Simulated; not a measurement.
# Ti2, BLYP: a self-consistent calculation at fixed positions

Program: an electronic-structure code (development build), plane waves with its own PAW datasets. The cell is a known structure type with other elements put in, at an estimated volume. It was generated, and needn't be a real material.

## Input

Lengths are in Å, energies in eV and positions fractional. Keys for the starting density, mixing and convergence are left out.

```yaml
crystal:
  lattice:
    - [3.117995, 0.0, 0.0]
    - [-1.558997, 2.700266, 0.0]
    - [0.0, 0.0, 5.063965]
  atoms:
    - { symbol: Ti, position: [0.33333, 0.66667, 0.25] }
    - { symbol: Ti, position: [0.66666, 0.33333, 0.75] }
kpoints:
  mp_grid: { grid: [7, 7, 4], shift: [0.0, 0.0, 0.5] }
magnetization:
  spin_polarized: false
scf:
  occupations: { method: cold, width: 0.0782 }
  lower_state_search: "off"
hamiltonian:
  pseudopotentials: { kind: paw }
  xc: blyp
basis:
  ecutwfc: 420
```

## Result

- Free energy: -5011.4384 eV per cell, -2505.7192 eV per atom (its zero depends on the PAW datasets)
- Energy extrapolated to zero smearing: -5011.4373 eV per cell
- Valence electrons: 24
- k-points at the start of the run: 16
- Spin: not polarised

Electrons near each atom are the smooth valence density's integral over a sphere (radii in Å: Ti 1.40). The spheres may overlap, only waves up to 11 Å⁻¹ are summed, and the values aren't ionic charges.

| Atom | Electrons |
|---|---|
| Ti 1 | 10.65 |
| Ti 2 | 10.65 |

Long-wave Fourier components of the smooth valence density, as its integral over the cell times exp(-iG·r), in electrons:

| h k l | d, Å | Re | Im |
|---|---|---|---|
| 0 1 0 | 2.700 | -6.68 | 0.00 |
| 1 0 0 | 2.700 | -6.68 | 0.00 |
| 1 -1 0 | 2.700 | -6.68 | 0.00 |
| 0 0 2 | 2.532 | -12.5 | 0.00 |
| 0 1 1 | 2.383 | 10.1 | 0.00 |
| 0 1 -1 | 2.383 | -10.1 | 0.00 |
| 1 0 1 | 2.383 | -10.1 | 0.00 |
| 1 0 -1 | 2.383 | 10.1 | 0.00 |
| 1 -1 1 | 2.383 | 10.1 | 0.00 |
| 1 -1 -1 | 2.383 | -10.1 | 0.00 |
| 0 1 2 | 1.847 | 4.45 | 0.00 |
| 0 1 -2 | 1.847 | 4.45 | 0.00 |
| 1 0 2 | 1.847 | 4.45 | 0.00 |
| 1 0 -2 | 1.847 | 4.45 | 0.00 |

This state isn't known to be the ground state.
